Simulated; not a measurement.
# C8Sc6Ir2, r2SCAN: a self-consistent calculation at fixed positions

Program: an electronic-structure code (development build), plane waves with its own PAW datasets. The cell is strained, with displaced atoms. It was generated, and needn't be a real material.

## Input

Lengths are in Å, energies in eV and positions fractional. Keys for the starting density, mixing and convergence are left out.

```yaml
crystal:
  lattice:
    - [5.669516, -0.068192, -0.12008]
    - [2.909293, -5.956096, -0.053768]
    - [1.616539, -0.012518, -5.125339]
  atoms:
    - { symbol: C, position: [0.274624, 0.259126, 0.908948] }
    - { symbol: C, position: [0.463861, 0.244807, 0.08224] }
    - { symbol: C, position: [0.705896, 0.713426, 0.116894] }
    - { symbol: C, position: [0.538068, 0.714987, 0.943015] }
    - { symbol: C, position: [0.023317, 0.754773, 0.444514] }
    - { symbol: C, position: [0.233648, 0.744172, 0.569899] }
    - { symbol: C, position: [0.929289, 0.262403, 0.586528] }
    - { symbol: C, position: [0.818587, 0.251344, 0.35297] }
    - { symbol: Sc, position: [0.184565, 0.628141, 0.002798] }
    - { symbol: Sc, position: [0.828204, 0.373765, 0.988249] }
    - { symbol: Sc, position: [0.291069, 0.382833, 0.49436] }
    - { symbol: Sc, position: [0.704769, 0.62332, 0.463473] }
    - { symbol: Sc, position: [0.767885, 0.015197, 0.777878] }
    - { symbol: Sc, position: [0.24352, 0.001986, 0.247639] }
    - { symbol: Ir, position: [0.27463, 0.998567, 0.73283] }
    - { symbol: Ir, position: [0.71394, 0.026176, 0.289796] }
kpoints:
  mp_grid: { grid: [4, 3, 4], shift: [0.0, 0.0, 0.0] }
magnetization:
  spin_polarized: false
scf:
  occupations: { method: gaussian, width: 0.0583 }
  lower_state_search: "off"
hamiltonian:
  pseudopotentials: { kind: paw }
  xc: r2scan
basis:
  ecutwfc: 500
```

## Result

- Free energy: -38759.1651 eV per cell, -2422.4478 eV per atom (its zero depends on the PAW datasets)
- Energy extrapolated to zero smearing: -38759.1627 eV per cell
- Valence electrons: 132
- k-points at the start of the run: 26
- Spin: not polarised

Electrons near each atom are the smooth valence density's integral over a sphere (radii in Å: C 1.06, Sc 1.40, Ir 1.40). The spheres may overlap, only waves up to 11 Å⁻¹ are summed, and the values aren't ionic charges.

| Atom | Electrons |
|---|---|
| C 1 | 4.09 |
| C 2 | 4.16 |
| C 3 | 4.21 |
| C 4 | 4.05 |
| C 5 | 4.12 |
| C 6 | 4.14 |
| C 7 | 4.07 |
| C 8 | 4.26 |
| Sc 9 | 9.95 |
| Sc 10 | 10.48 |
| Sc 11 | 10.11 |
| Sc 12 | 10.43 |
| Sc 13 | 10.20 |
| Sc 14 | 10.30 |
| Ir 15 | 16.53 |
| Ir 16 | 16.75 |

Long-wave Fourier components of the smooth valence density, as its integral over the cell times exp(-iG·r), in electrons:

| h k l | d, Å | Re | Im |
|---|---|---|---|
| 0 1 0 | 5.921 | 19.2 | -3.15 |
| 0 0 1 | 5.090 | -2.78 | -3.21 |
| 1 1 0 | 4.936 | -1.97 | -2.27 |
| 1 0 0 | 4.846 | -0.84 | 0.08 |
| 1 1 1 | 4.216 | 13.6 | -0.37 |
| 1 0 1 | 4.167 | 15.0 | 2.06 |
| 0 1 -1 | 3.865 | -3.60 | -2.49 |
| 0 1 1 | 3.854 | -3.30 | 0.28 |
| 1 2 0 | 3.218 | 3.10 | 1.91 |
| 1 -1 0 | 3.144 | -6.16 | 0.34 |
| 1 1 -1 | 3.115 | -6.27 | -2.79 |
| 1 0 -1 | 3.090 | -12.1 | -2.27 |
| 1 2 1 | 2.988 | -9.53 | -1.80 |
| 0 2 0 | 2.960 | 13.9 | -5.96 |

This state isn't known to be the ground state.
